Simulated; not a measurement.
# V2Cl2O2, PBE +U: a self-consistent calculation at fixed positions

Program: an electronic-structure code (development build), plane waves with its own PAW datasets. The cell matches entry 2106692 of the Crystallography Open Database, at 0.972 times its volume per atom.

## Input

Lengths are in Å, energies in eV and positions fractional. Keys for the starting density, mixing and convergence are left out.

```yaml
crystal:
  lattice:
    - [3.74387832, 0.0, 0.0]
    - [0.0, 3.2684652, 0.0]
    - [0.0, 0.0, 7.83441203]
  atoms:
    - { symbol: V, position: [0.0, 0.5, 0.1148] }
    - { symbol: V, position: [0.5, 0.0, 0.8852] }
    - { symbol: Cl, position: [0.0, 0.0, 0.3279] }
    - { symbol: Cl, position: [0.5, 0.5, 0.6721] }
    - { symbol: O, position: [0.0, 0.0, 0.9542] }
    - { symbol: O, position: [0.5, 0.5, 0.0458] }
kpoints:
  mp_grid: { grid: [5, 6, 3], shift: [0.0, 0.5, 0.0] }
magnetization:
  spin_polarized: true
scf:
  occupations: { method: fermi_dirac }
hamiltonian:
  pseudopotentials: { kind: paw }
  xc: pbe
  hubbard:
    projectors: all-electron-ortho-atomic
    sites: [{ species: V, l: d, u_eff: 3.16 }]
basis:
  ecutwfc: 420
```

## Result

- Free energy: -9120.5671 eV per cell, -1520.0945 eV per atom (its zero depends on the PAW datasets)
- Energy extrapolated to zero smearing: -9120.5670 eV per cell
- Valence electrons: 52
- k-points at the start of the run: 18
- Spin: collinear
- Total spin moment of the cell: about 4.0 μB

Electrons near each atom are the smooth valence density's integral over a sphere (radii in Å: V 1.40, Cl 1.28, O 0.95). The spheres may overlap, only waves up to 11 Å⁻¹ are summed, and the values aren't ionic charges. The spin moments are the program's own, from other spheres that don't overlap.

| Atom | Electrons | Spin moment, μB |
|---|---|---|
| V 1 | 12.69 | 1.51 |
| V 2 | 12.69 | 1.51 |
| Cl 3 | 6.31 | -0.01 |
| Cl 4 | 6.31 | -0.01 |
| O 5 | 5.82 | 0.00 |
| O 6 | 5.82 | 0.00 |

Long-wave Fourier components of the smooth valence density, as its integral over the cell times exp(-iG·r), in electrons:

| h k l | d, Å | Re | Im |
|---|---|---|---|
| 0 0 1 | 7.834 | 23.0 | 0.00 |
| 0 0 2 | 3.917 | 5.79 | 0.00 |
| 1 0 1 | 3.378 | 0.00 | -16.2 |
| 1 0 -1 | 3.378 | 0.00 | 16.2 |
| 0 1 1 | 3.017 | 0.00 | 7.07 |
| 0 1 -1 | 3.017 | 0.00 | -7.07 |
| 1 0 2 | 2.707 | 0.00 | -5.81 |
| 1 0 -2 | 2.707 | 0.00 | 5.81 |
| 0 0 3 | 2.611 | 2.55 | 0.00 |
| 0 1 2 | 2.510 | 0.00 | 22.7 |
| 0 1 -2 | 2.510 | 0.00 | -22.7 |
| 1 1 0 | 2.462 | -1.40 | 0.00 |
| 1 -1 0 | 2.462 | -1.40 | 0.00 |
| 1 1 1 | 2.349 | -5.12 | 0.00 |

This state isn't known to be the ground state.
